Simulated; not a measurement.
# Cu2Br, r2SCAN: a self-consistent calculation at fixed positions

Program: an electronic-structure code (development build), plane waves with its own PAW datasets. The system is an isolated atom, molecule or cluster in a periodic box.

## Input

Lengths are in Å, energies in eV and positions fractional. Keys for the starting density, mixing and convergence are left out.

```yaml
crystal:
  lattice:
    - [10.524676, 0.0, 0.0]
    - [0.0, 10.524676, 0.0]
    - [0.0, 0.0, 10.524676]
  atoms:
    - { symbol: Cu, position: [0.384444587, 0.337548026, 0.367922694], spin: 1 }
    - { symbol: Br, position: [0.5, 0.5, 0.5] }
    - { symbol: Cu, position: [0.384444587, 0.662451974, 0.367922694], spin: 1 }
kpoints:
  mp_grid: { grid: [1, 1, 1], shift: [0.0, 0.0, 0.0] }
magnetization:
  spin_polarized: true
scf:
  occupations: { method: fermi_dirac, width: 0.0217 }
hamiltonian:
  pseudopotentials: { kind: paw }
  xc: r2scan
basis:
  ecutwfc: 500
```

## Result

- Free energy: -16050.3225 eV per cell, -5350.1075 eV per atom (its zero depends on the PAW datasets)
- Energy extrapolated to zero smearing: -16050.3225 eV per cell
- Valence electrons: 45
- k-points at the start of the run: 1
- Spin: collinear
- Total spin moment of the cell: about 1.0 μB

Electrons near each atom are the smooth valence density's integral over a sphere (radii in Å: Cu 1.40, Br 1.40). The spheres may overlap, only waves up to 11 Å⁻¹ are summed, and the values aren't ionic charges. The spin moments are the program's own, from other spheres that don't overlap.

| Atom | Electrons | Spin moment, μB |
|---|---|---|
| Cu 1 | 17.96 | 0.12 |
| Br 2 | 6.04 | 0.09 |
| Cu 3 | 17.96 | 0.12 |

Long-wave Fourier components of the smooth valence density, as its integral over the cell times exp(-iG·r), in electrons:

| h k l | d, Å | Re | Im |
|---|---|---|---|
| 0 0 1 | 10.525 | -31.5 | -27.2 |
| 0 1 0 | 10.525 | -26.0 | 0.00 |
| 1 0 0 | 10.525 | -34.2 | -24.4 |
| 0 1 1 | 7.442 | 18.9 | 13.9 |
| 0 1 -1 | 7.442 | 18.9 | -13.9 |
| 1 0 1 | 7.442 | 6.74 | 35.9 |
| 1 0 -1 | 7.442 | 41.9 | -3.72 |
| 1 1 0 | 7.442 | 20.3 | 12.5 |
| 1 -1 0 | 7.442 | 20.3 | 12.5 |
| 1 1 1 | 6.076 | -6.03 | -18.4 |
| 1 1 -1 | 6.076 | -24.0 | 1.91 |
| 1 -1 1 | 6.076 | -6.03 | -18.4 |
| 1 -1 -1 | 6.076 | -24.0 | 1.91 |
| 0 0 2 | 5.262 | 2.27 | 34.2 |

This state isn't known to be the ground state.
